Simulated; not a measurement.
# CuZn15Se16, r2SCAN: a self-consistent calculation at fixed positions

Program: an electronic-structure code (development build), plane waves with its own PAW datasets. The cell is a crystal's, with a point defect. It was generated, and needn't be a real material.

## Input

Lengths are in Å, energies in eV and positions fractional. Keys for the starting density, mixing and convergence are left out.

```yaml
crystal:
  lattice:
    - [-5.69357391, 5.69357391, 5.69357391]
    - [5.69357391, -5.69357391, 5.69357391]
    - [5.69357391, 5.69357391, -5.69357391]
  atoms:
    - { symbol: Cu, position: [0.0, 0.0, 0.0], spin: 1.0 }
    - { symbol: Zn, position: [0.0, 0.25, 0.75] }
    - { symbol: Zn, position: [0.0, 0.5, 0.5] }
    - { symbol: Zn, position: [0.0, 0.75, 0.25] }
    - { symbol: Zn, position: [0.25, 0.0, 0.75] }
    - { symbol: Zn, position: [0.25, 0.25, 0.5] }
    - { symbol: Zn, position: [0.25, 0.5, 0.25] }
    - { symbol: Zn, position: [0.25, 0.75, 0.0] }
    - { symbol: Zn, position: [0.5, 0.0, 0.5] }
    - { symbol: Zn, position: [0.5, 0.25, 0.25] }
    - { symbol: Zn, position: [0.5, 0.5, 0.0] }
    - { symbol: Zn, position: [0.5, 0.75, 0.75] }
    - { symbol: Zn, position: [0.75, 0.0, 0.25] }
    - { symbol: Zn, position: [0.75, 0.25, 0.0] }
    - { symbol: Zn, position: [0.75, 0.5, 0.75] }
    - { symbol: Zn, position: [0.75, 0.75, 0.5] }
    - { symbol: Se, position: [0.250723683, 0.250723683, 0.250723683] }
    - { symbol: Se, position: [0.25, 0.5, 0.0] }
    - { symbol: Se, position: [0.25, 0.75, 0.75] }
    - { symbol: Se, position: [0.25, 0.0, 0.5] }
    - { symbol: Se, position: [0.5, 0.25, 0.0] }
    - { symbol: Se, position: [0.5, 0.5, 0.75] }
    - { symbol: Se, position: [0.5, 0.75, 0.5] }
    - { symbol: Se, position: [0.5, 0.0, 0.25] }
    - { symbol: Se, position: [0.75, 0.25, 0.75] }
    - { symbol: Se, position: [0.75, 0.5, 0.5] }
    - { symbol: Se, position: [0.75, 0.75, 0.25] }
    - { symbol: Se, position: [0.749276317, 0.0, 0.0] }
    - { symbol: Se, position: [0.0, 0.25, 0.5] }
    - { symbol: Se, position: [0.0, 0.5, 0.25] }
    - { symbol: Se, position: [0.0, 0.749276317, 0.0] }
    - { symbol: Se, position: [0.0, 0.0, 0.749276317] }
kpoints:
  mp_grid: { grid: [3, 3, 3], shift: [0.5, 0.5, 0.5] }
magnetization:
  spin_polarized: true
scf:
  occupations: { method: fermi_dirac, width: 0.0833 }
hamiltonian:
  pseudopotentials: { kind: paw }
  xc: r2scan
basis:
  ecutwfc: 500
```

## Result

- Free energy: -144191.6963 eV per cell, -4505.9905 eV per atom (its zero depends on the PAW datasets)
- Energy extrapolated to zero smearing: -144191.6119 eV per cell
- Valence electrons: 455
- k-points at the start of the run: 4
- Spin: collinear

Electrons near each atom are the smooth valence density's integral over a sphere (radii in Å: Cu 1.40, Zn 1.40, Se 1.40). The spheres may overlap, only waves up to 11 Å⁻¹ are summed, and the values aren't ionic charges. The spin moments are the program's own, from other spheres that don't overlap.

| Atom | Electrons | Spin moment, μB |
|---|---|---|
| Cu 1 | 18.42 | 0.09 |
| Zn 2 | 11.29 | 0.00 |
| Zn 3 | 11.29 | 0.00 |
| Zn 4 | 11.29 | 0.00 |
| Zn 5 | 11.29 | 0.00 |
| Zn 6 | 11.29 | 0.00 |
| Zn 7 | 11.29 | 0.00 |
| Zn 8 | 11.29 | 0.00 |
| Zn 9 | 11.29 | 0.00 |
| Zn 10 | 11.29 | 0.00 |
| Zn 11 | 11.29 | 0.00 |
| Zn 12 | 11.29 | 0.00 |
| Zn 13 | 11.29 | 0.00 |
| Zn 14 | 11.29 | 0.00 |
| Zn 15 | 11.29 | 0.00 |
| Zn 16 | 11.29 | 0.00 |
| Se 17 | 15.16 | 0.01 |
| Se 18 | 15.18 | 0.00 |
| Se 19 | 15.18 | 0.00 |
| Se 20 | 15.18 | 0.00 |
| Se 21 | 15.18 | 0.00 |
| Se 22 | 15.18 | 0.00 |
| Se 23 | 15.18 | 0.00 |
| Se 24 | 15.18 | 0.00 |
| Se 25 | 15.18 | 0.00 |
| Se 26 | 15.18 | 0.00 |
| Se 27 | 15.18 | 0.00 |
| Se 28 | 15.16 | 0.01 |
| Se 29 | 15.18 | 0.00 |
| Se 30 | 15.18 | 0.00 |
| Se 31 | 15.16 | 0.01 |
| Se 32 | 15.16 | 0.01 |

Long-wave Fourier components of the smooth valence density, as its integral over the cell times exp(-iG·r), in electrons:

| h k l | d, Å | Re | Im |
|---|---|---|---|
| 0 0 1 | 8.052 | 6.82 | 0.00 |
| 0 1 0 | 8.052 | 6.82 | 0.00 |
| 0 1 -1 | 8.052 | 6.82 | 0.00 |
| 1 0 0 | 8.052 | 6.82 | 0.00 |
| 1 0 -1 | 8.052 | 6.82 | 0.00 |
| 1 -1 0 | 8.052 | 6.82 | 0.00 |
| 1 1 -1 | 5.694 | 6.57 | 0.00 |
| 1 -1 1 | 5.694 | 6.57 | 0.00 |
| 1 -1 -1 | 5.694 | 6.57 | 0.00 |
| 0 2 -1 | 4.649 | 6.59 | -0.13 |
| 1 1 0 | 4.649 | 6.59 | 0.13 |
| 1 1 -2 | 4.649 | 6.59 | 0.13 |
| 2 0 -1 | 4.649 | 6.59 | -0.13 |
| 0 1 1 | 4.649 | 6.59 | 0.13 |

This state isn't known to be the ground state.
